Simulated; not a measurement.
# Mn2F4Ag2, r2SCAN: a self-consistent calculation at fixed positions

Program: an electronic-structure code (development build), plane waves with its own PAW datasets. The cell is a known structure type with other elements put in, at an estimated volume. It was generated, and needn't be a real material.

## Input

Lengths are in Å, energies in eV and positions fractional. Keys for the starting density, mixing and convergence are left out.

```yaml
crystal:
  lattice:
    - [1.61837994, 2.80311553, 0.0]
    - [-1.61837994, 2.80311553, 0.0]
    - [0.0, 0.0, 13.20159299]
  atoms:
    - { symbol: Mn, position: [0.0, 0.0, 0.0], spin: 4.5 }
    - { symbol: Mn, position: [0.0, 0.0, 0.5], spin: 4.5 }
    - { symbol: F, position: [0.3333, 0.3334, 0.0833] }
    - { symbol: F, position: [0.6666, 0.6667, 0.5833] }
    - { symbol: F, position: [0.3333, 0.3334, 0.4167] }
    - { symbol: F, position: [0.6667, 0.6667, 0.9167] }
    - { symbol: Ag, position: [0.3333, 0.3334, 0.25] }
    - { symbol: Ag, position: [0.6666, 0.6667, 0.75] }
kpoints:
  mp_grid: { grid: [6, 6, 2], shift: [0.0, 0.0, 0.0] }
magnetization:
  spin_polarized: true
scf:
  occupations: { method: fermi_dirac, width: 0.0103 }
hamiltonian:
  pseudopotentials: { kind: paw }
  xc: r2scan
basis:
  ecutwfc: 500
```

## Result

- Free energy: -26256.1892 eV per cell, -3282.0237 eV per atom (its zero depends on the PAW datasets)
- Energy extrapolated to zero smearing: -26256.1886 eV per cell
- Valence electrons: 96
- k-points at the start of the run: 40
- Spin: collinear
- Total spin moment of the cell: about 9.9 μB

Electrons near each atom are the smooth valence density's integral over a sphere (radii in Å: Mn 1.40, F 0.96, Ag 1.40). The spheres may overlap, only waves up to 11 Å⁻¹ are summed, and the values aren't ionic charges. The spin moments are the program's own, from other spheres that don't overlap.

| Atom | Electrons | Spin moment, μB |
|---|---|---|
| Mn 1 | 13.98 | 4.27 |
| Mn 2 | 13.98 | 4.27 |
| F 3 | 6.76 | 0.09 |
| F 4 | 6.76 | 0.09 |
| F 5 | 6.76 | 0.09 |
| F 6 | 6.76 | 0.09 |
| Ag 7 | 17.99 | -0.01 |
| Ag 8 | 17.99 | -0.01 |

Long-wave Fourier components of the smooth valence density, as its integral over the cell times exp(-iG·r), in electrons:

| h k l | d, Å | Re | Im |
|---|---|---|---|
| 0 0 2 | 6.601 | 5.60 | 0.00 |
| 0 0 4 | 3.300 | 37.5 | 0.00 |
| 1 0 0 | 2.803 | -2.74 | -0.01 |
| 0 1 0 | 2.803 | -2.75 | 0.01 |
| 1 1 0 | 2.803 | -2.74 | 0.00 |
| 1 0 1 | 2.742 | -29.4 | -0.01 |
| 1 0 -1 | 2.742 | 29.4 | 0.01 |
| 0 1 1 | 2.742 | -29.4 | 0.01 |
| 0 1 -1 | 2.742 | 29.4 | -0.01 |
| 1 1 1 | 2.742 | 29.4 | 0.00 |
| 1 1 -1 | 2.742 | -29.4 | 0.00 |
| 1 0 2 | 2.580 | 25.0 | 0.01 |
| 1 0 -2 | 2.580 | 25.0 | 0.00 |
| 0 1 2 | 2.580 | 25.0 | 0.00 |

This state isn't known to be the ground state.
